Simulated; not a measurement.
# Co2Se4, revPBE with spin-orbit coupling: a self-consistent calculation at fixed positions

Program: an electronic-structure code (development build), plane waves with its own PAW datasets. The cell is a known structure type with other elements put in, at an estimated volume. It was generated, and needn't be a real material.

## Input

Lengths are in Å, energies in eV and positions fractional. Keys for the starting density, mixing and convergence are left out.

```yaml
crystal:
  lattice:
    - [5.92759, 0.0, 0.0]
    - [0.0, 5.92759, 0.0]
    - [0.0, 0.0, 4.011229]
  atoms:
    - { symbol: Co, position: [0.0, 0.0, 0.0] }
    - { symbol: Co, position: [0.5, 0.5, 0.5] }
    - { symbol: Se, position: [0.3052, 0.3052, 0.0] }
    - { symbol: Se, position: [0.1948, 0.8052, 0.5] }
    - { symbol: Se, position: [0.6948, 0.6948, 0.0] }
    - { symbol: Se, position: [0.8052, 0.1948, 0.5] }
kpoints:
  mp_grid: { grid: [3, 3, 5], shift: [0.0, 0.0, 0.0] }
magnetization:
  noncollinear: true
  spin_orbit: true
scf:
  occupations: { method: cold, width: 0.2505 }
hamiltonian:
  pseudopotentials: { kind: paw_fr }
  xc: revpbe
basis:
  ecutwfc: 420
```

## Result

- Free energy: -32152.9045 eV per cell, -5358.8174 eV per atom (its zero depends on the PAW datasets)
- Energy extrapolated to zero smearing: -32152.9053 eV per cell
- Valence electrons: 98
- k-points at the start of the run: 9
- Spin: spinor wavefunctions, with every site's spin moment under 0.01 μB

Electrons near each atom are the smooth valence density's integral over a sphere (radii in Å: Co 1.39, Se 1.40). The spheres may overlap, only waves up to 11 Å⁻¹ are summed, and the values aren't ionic charges.

| Atom | Electrons |
|---|---|
| Co 1 | 16.37 |
| Co 2 | 16.37 |
| Se 3 | 14.79 |
| Se 4 | 14.79 |
| Se 5 | 14.79 |
| Se 6 | 14.79 |

Long-wave Fourier components of the smooth valence density, as the integral over the cell of the density times exp(-iG·r), in electrons:

| h k l | d, Å | Re | Im |
|---|---|---|---|
| 1 1 0 | 4.191 | 34.4 | 0.00 |
| 1 -1 0 | 4.191 | 34.4 | 0.00 |
| 0 1 1 | 3.322 | 10.7 | 0.00 |
| 0 1 -1 | 3.322 | 10.7 | 0.00 |
| 1 0 1 | 3.322 | 10.7 | 0.00 |
| 1 0 -1 | 3.322 | 10.7 | 0.00 |
| 0 2 0 | 2.964 | -7.99 | 0.00 |
| 2 0 0 | 2.964 | -7.99 | 0.00 |
| 1 1 1 | 2.898 | -37.3 | 0.00 |
| 1 1 -1 | 2.898 | -37.3 | 0.00 |
| 1 -1 1 | 2.898 | 37.3 | 0.00 |
| 1 -1 -1 | 2.898 | 37.3 | 0.00 |
| 1 2 0 | 2.651 | 23.9 | 0.00 |
| 1 -2 0 | 2.651 | -23.9 | 0.00 |

A later search on this cell and these settings reached a state 42 meV per atom lower, so the state above isn't the ground state.
